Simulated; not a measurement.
# ZrCs2Cl6, a composed functional: a self-consistent calculation at fixed positions

Program: an electronic-structure code (development build), plane waves with its own PAW datasets. The cell is a known structure type with other elements put in, at an estimated volume, with no exact symmetry. It was generated, and needn't be a real material.

## Input

Lengths are in Å, energies in eV and positions fractional. Keys for the starting density, mixing and convergence are left out.

```yaml
crystal:
  lattice:
    - [-0.08064197, 5.32848132, 5.35808513]
    - [5.15225576, -0.13754578, 5.41498895]
    - [4.98352322, 5.21665261, 0.03118675]
  atoms:
    - { symbol: Zr, position: [0.990419, 0.017468, 0.964467] }
    - { symbol: Cs, position: [0.226202, 0.270478, 0.267648] }
    - { symbol: Cs, position: [0.755663, 0.799229, 0.721862] }
    - { symbol: Cl, position: [0.793375, 0.223561, 0.261924] }
    - { symbol: Cl, position: [0.277539, 0.722008, 0.228859] }
    - { symbol: Cl, position: [0.248207, 0.779064, 0.729838] }
    - { symbol: Cl, position: [0.739855, 0.26877, 0.772333] }
    - { symbol: Cl, position: [0.228585, 0.245217, 0.814765] }
    - { symbol: Cl, position: [0.738664, 0.763509, 0.246186] }
kpoints:
  mp_grid: { grid: [3, 3, 3], shift: [0.0, 0.5, 0.0] }
magnetization:
  spin_polarized: false
scf:
  occupations: { method: fermi_dirac, width: 0.0641 }
  lower_state_search: "off"
hamiltonian:
  pseudopotentials: { kind: paw }
  xc: { exchange: rpbe, correlation: none }
basis:
  ecutwfc: 420
```

## Result

- Free energy: -21742.0765 eV per cell, -2415.7863 eV per atom (its zero depends on the PAW datasets)
- Energy extrapolated to zero smearing: -21742.0765 eV per cell
- Valence electrons: 72
- k-points at the start of the run: 14
- Spin: not polarised

Electrons near each atom are the smooth valence density's integral over a sphere (radii in Å: Zr 1.40, Cs 1.40, Cl 1.28). The spheres may overlap, only waves up to 11 Å⁻¹ are summed, and the values aren't ionic charges.

| Atom | Electrons |
|---|---|
| Zr 1 | 9.75 |
| Cs 2 | 6.68 |
| Cs 3 | 6.68 |
| Cl 4 | 6.22 |
| Cl 5 | 6.18 |
| Cl 6 | 6.24 |
| Cl 7 | 6.25 |
| Cl 8 | 6.22 |
| Cl 9 | 6.19 |

Long-wave Fourier components of the smooth valence density, as the integral over the cell of the density times exp(-iG·r), in electrons:

| h k l | d, Å | Re | Im |
|---|---|---|---|
| 0 1 0 | 6.226 | 11.7 | -1.28 |
| 1 0 0 | 6.138 | 11.3 | 0.46 |
| 1 1 1 | 6.010 | 8.43 | 1.65 |
| 0 0 1 | 5.960 | 10.2 | 1.21 |
| 1 1 0 | 5.370 | 8.56 | -1.24 |
| 1 0 1 | 5.337 | 7.33 | -0.04 |
| 0 1 1 | 5.103 | 7.59 | 0.89 |
| 0 1 -1 | 3.793 | 5.88 | -6.54 |
| 1 -1 0 | 3.779 | 7.01 | 6.63 |
| 2 1 1 | 3.777 | 5.91 | -0.19 |
| 1 2 1 | 3.731 | 5.73 | -0.01 |
| 1 0 -1 | 3.669 | 6.56 | -2.53 |
| 1 1 2 | 3.604 | 5.32 | 0.46 |
| 1 -1 1 | 3.260 | 10.9 | 1.69 |

This state isn't known to be the ground state.
